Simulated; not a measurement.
# BaGe2Mn2, a composed functional: a self-consistent calculation at fixed positions

Program: an electronic-structure code (development build), plane waves with its own PAW datasets. The cell is a known structure type with other elements put in, at an estimated volume. It was generated, and needn't be a real material.

## Input

Lengths are in Å, energies in eV and positions fractional. Keys for the starting density, mixing and convergence are left out.

```yaml
crystal:
  lattice:
    - [0.0, 4.075768, 0.0]
    - [4.075768, 0.0, 0.0]
    - [2.037884, 2.037884, -6.593214]
  atoms:
    - { symbol: Ba, position: [0.0, 0.0, 0.0] }
    - { symbol: Ge, position: [0.357, 0.357, 0.286] }
    - { symbol: Ge, position: [0.643, 0.643, 0.714] }
    - { symbol: Mn, position: [0.75, 0.25, 0.5] }
    - { symbol: Mn, position: [0.25, 0.75, 0.5] }
kpoints:
  mp_grid: { grid: [5, 5, 3], shift: [0.0, 0.0, 0.5] }
magnetization:
  spin_polarized: false
scf:
  occupations: { method: fermi_dirac, width: 0.0232 }
  lower_state_search: "off"
hamiltonian:
  pseudopotentials: { kind: paw }
  xc:
    exchange: { pbe: { weight: 1.0, kappa: 0.888, mu: 0.2011 } }
    correlation: { pbe: { weight: 1.0, beta: 0.0809 } }
basis:
  ecutwfc: 420
```

## Result

- Free energy: -22276.4445 eV per cell, -4455.2889 eV per atom (its zero depends on the PAW datasets)
- Energy extrapolated to zero smearing: -22276.4362 eV per cell
- Valence electrons: 68
- k-points at the start of the run: 24
- Spin: not polarised

Electrons near each atom are the smooth valence density's integral over a sphere (radii in Å: Ba 1.40, Ge 1.40, Mn 1.40). The spheres may overlap, only waves up to 11 Å⁻¹ are summed, and the values aren't ionic charges.

| Atom | Electrons |
|---|---|
| Ba 1 | 7.36 |
| Ge 2 | 13.06 |
| Ge 3 | 13.06 |
| Mn 4 | 14.43 |
| Mn 5 | 14.43 |

Long-wave Fourier components of the smooth valence density, as its integral over the cell times exp(-iG·r), in electrons:

| h k l | d, Å | Re | Im |
|---|---|---|---|
| 0 0 1 | 6.593 | -25.6 | 0.00 |
| 0 1 0 | 3.894 | -8.69 | 0.00 |
| 0 1 1 | 3.894 | -8.69 | 0.00 |
| 1 0 0 | 3.894 | -8.69 | 0.00 |
| 1 0 1 | 3.894 | -8.69 | 0.00 |
| 0 0 2 | 3.297 | 7.49 | 0.00 |
| 0 1 2 | 2.989 | 20.7 | 0.00 |
| 0 1 -1 | 2.989 | 20.7 | 0.00 |
| 1 0 2 | 2.989 | 20.7 | 0.00 |
| 1 0 -1 | 2.989 | 20.7 | 0.00 |
| 1 1 1 | 2.882 | 1.90 | 0.00 |
| 1 -1 0 | 2.882 | 1.90 | 0.00 |
| 1 1 0 | 2.641 | 17.6 | 0.00 |
| 1 1 2 | 2.641 | 17.6 | 0.00 |

This state isn't known to be the ground state.
